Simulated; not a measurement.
# Ni2F2, PBE: a self-consistent calculation at fixed positions

Program: an electronic-structure code (development build), plane waves with its own PAW datasets. The cell is a known structure type with other elements put in, at an estimated volume. It was generated, and needn't be a real material.

## Input

Lengths are in Å, energies in eV and positions fractional. Keys for the starting density, mixing and convergence are left out.

```yaml
crystal:
  lattice:
    - [2.38775147, 1.77610458, 0.0]
    - [2.38775147, -1.77610458, 0.0]
    - [0.78096524, 0.0, -5.16504724]
  atoms:
    - { symbol: Ni, position: [0.5, 0.0, 0.0], spin: 2, spin_axis: [1.0, 0.0, 0.0] }
    - { symbol: Ni, position: [0.0, 0.5, 0.5], spin: 2, spin_axis: [1.0, 0.0, 0.0] }
    - { symbol: F, position: [0.4523, 0.5477, 0.75] }
    - { symbol: F, position: [0.5477, 0.4523, 0.25] }
kpoints:
  mp_grid: { grid: [6, 6, 4], shift: [0.5, 0.5, 0.0] }
magnetization:
  noncollinear: true
  spin_orbit: false
  spin_spiral: { q: [-0.157, -0.411, 0.048] }
scf:
  occupations: { method: fermi_dirac, width: 0.0165 }
hamiltonian:
  pseudopotentials: { kind: paw }
  xc: pbe
basis:
  ecutwfc: 420
```

## Result

- Free energy: -13292.9695 eV per cell, -3323.2424 eV per atom (its zero depends on the PAW datasets)
- Energy extrapolated to zero smearing: -13292.9695 eV per cell
- Valence electrons: 50
- k-points at the start of the run: 72
- Spin: spinor wavefunctions

Electrons near each atom are the smooth valence density's integral over a sphere (radii in Å: Ni 1.38, F 0.96). The spheres may overlap, only waves up to 11 Å⁻¹ are summed, and the values aren't ionic charges. The spin moments are the program's own, under a smooth weight round each atom that overlaps its neighbours', so an atom can show some of a neighbour's spin and they needn't add up to the total. Each is in the spiral's frame at its atom.

| Atom | Electrons | Spin moment (x, y, z), μB |
|---|---|---|
| Ni 1 | 17.72 | 0.93, 0.00, 0.00 |
| Ni 2 | 17.72 | 0.95, 0.00, 0.00 |
| F 3 | 6.76 | 0.14, 0.01, 0.00 |
| F 4 | 6.76 | 0.14, -0.01, 0.00 |

Long-wave Fourier components of the smooth valence density, as its integral over the cell times exp(-iG·r), in electrons:

| h k l | d, Å | Re | Im |
|---|---|---|---|
| 0 1 0 | 2.839 | -9.79 | 0.00 |
| 1 0 0 | 2.839 | -9.79 | 0.00 |
| 0 1 1 | 2.588 | 22.3 | 0.00 |
| 1 0 1 | 2.588 | -22.3 | 0.00 |
| 0 0 2 | 2.583 | 15.4 | 0.00 |
| 0 1 -1 | 2.398 | 26.8 | 0.00 |
| 1 0 -1 | 2.398 | -26.8 | 0.00 |
| 1 1 0 | 2.361 | -14.6 | 0.00 |
| 0 1 2 | 2.002 | 7.64 | 0.00 |
| 1 0 2 | 2.002 | 7.64 | 0.00 |
| 1 1 2 | 1.889 | -27.7 | 0.00 |
| 0 1 -2 | 1.830 | 7.00 | 0.00 |
| 1 0 -2 | 1.830 | 7.00 | 0.00 |
| 1 -1 0 | 1.776 | -13.2 | 0.00 |

This state isn't known to be the ground state.
